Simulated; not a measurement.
# Ir4Hf2, PBE with spin-orbit coupling: a self-consistent calculation at fixed positions

Program: an electronic-structure code (development build), plane waves with its own PAW datasets. The cell is a known structure type with other elements put in, then strained and with its atoms displaced. It was generated, and needn't be a real material.

## Input

Lengths are in Å, energies in eV and positions fractional. Keys for the starting density, mixing and convergence are left out.

```yaml
crystal:
  lattice:
    - [-0.085367, 3.432947, 3.749579]
    - [3.703606, -0.069989, 3.734201]
    - [3.807137, 3.5211, -0.17352]
  atoms:
    - { symbol: Ir, position: [0.652985, 0.654276, 0.528762] }
    - { symbol: Ir, position: [0.169888, 0.61109, 0.59047] }
    - { symbol: Ir, position: [0.603582, 0.644016, 0.1067] }
    - { symbol: Ir, position: [0.599092, 0.162048, 0.621005] }
    - { symbol: Hf, position: [0.030558, 0.993901, 0.947807] }
    - { symbol: Hf, position: [0.288874, 0.227858, 0.223181] }
kpoints:
  mp_grid: { grid: [4, 4, 4], shift: [0.0, 0.0, 0.5] }
magnetization:
  noncollinear: true
  spin_orbit: true
scf:
  occupations: { method: fermi_dirac, width: 0.0301 }
hamiltonian:
  pseudopotentials: { kind: paw_fr }
  xc: pbe
basis:
  ecutwfc: 420
```

## Result

- Free energy: -79350.6766 eV per cell, -13225.1128 eV per atom (its zero depends on the PAW datasets)
- Energy extrapolated to zero smearing: -79350.6660 eV per cell
- Valence electrons: 120
- k-points at the start of the run: 32
- Spin: spinor wavefunctions, with every site's spin moment under 0.01 μB

Electrons near each atom are the smooth valence density's integral over a sphere (radii in Å: Ir 1.40, Hf 1.40). The spheres may overlap, only waves up to 11 Å⁻¹ are summed, and the values aren't ionic charges.

| Atom | Electrons |
|---|---|
| Ir 1 | 16.44 |
| Ir 2 | 16.44 |
| Ir 3 | 16.33 |
| Ir 4 | 16.43 |
| Hf 5 | 23.91 |
| Hf 6 | 23.98 |

Long-wave Fourier components of the smooth valence density, as its integral over the cell times exp(-iG·r), in electrons:

| h k l | d, Å | Re | Im |
|---|---|---|---|
| 0 0 1 | 4.413 | 0.39 | -3.73 |
| 1 0 0 | 4.272 | -6.50 | -9.62 |
| 0 1 0 | 4.264 | 5.40 | -1.74 |
| 1 1 1 | 4.154 | -0.33 | 7.25 |
| 1 1 0 | 3.822 | -1.00 | -0.43 |
| 0 1 1 | 3.795 | 10.7 | 2.45 |
| 1 0 1 | 3.510 | 4.65 | 4.90 |
| 1 0 -1 | 2.762 | 27.5 | -15.7 |
| 0 1 -1 | 2.642 | 28.7 | -7.97 |
| 1 2 1 | 2.629 | 31.0 | 9.41 |
| 1 1 2 | 2.581 | 31.5 | 4.42 |
| 1 -1 0 | 2.572 | 30.2 | -7.36 |
| 2 1 1 | 2.532 | 30.1 | 1.62 |
| 1 1 -1 | 2.346 | 22.2 | -31.4 |

This state isn't known to be the ground state.
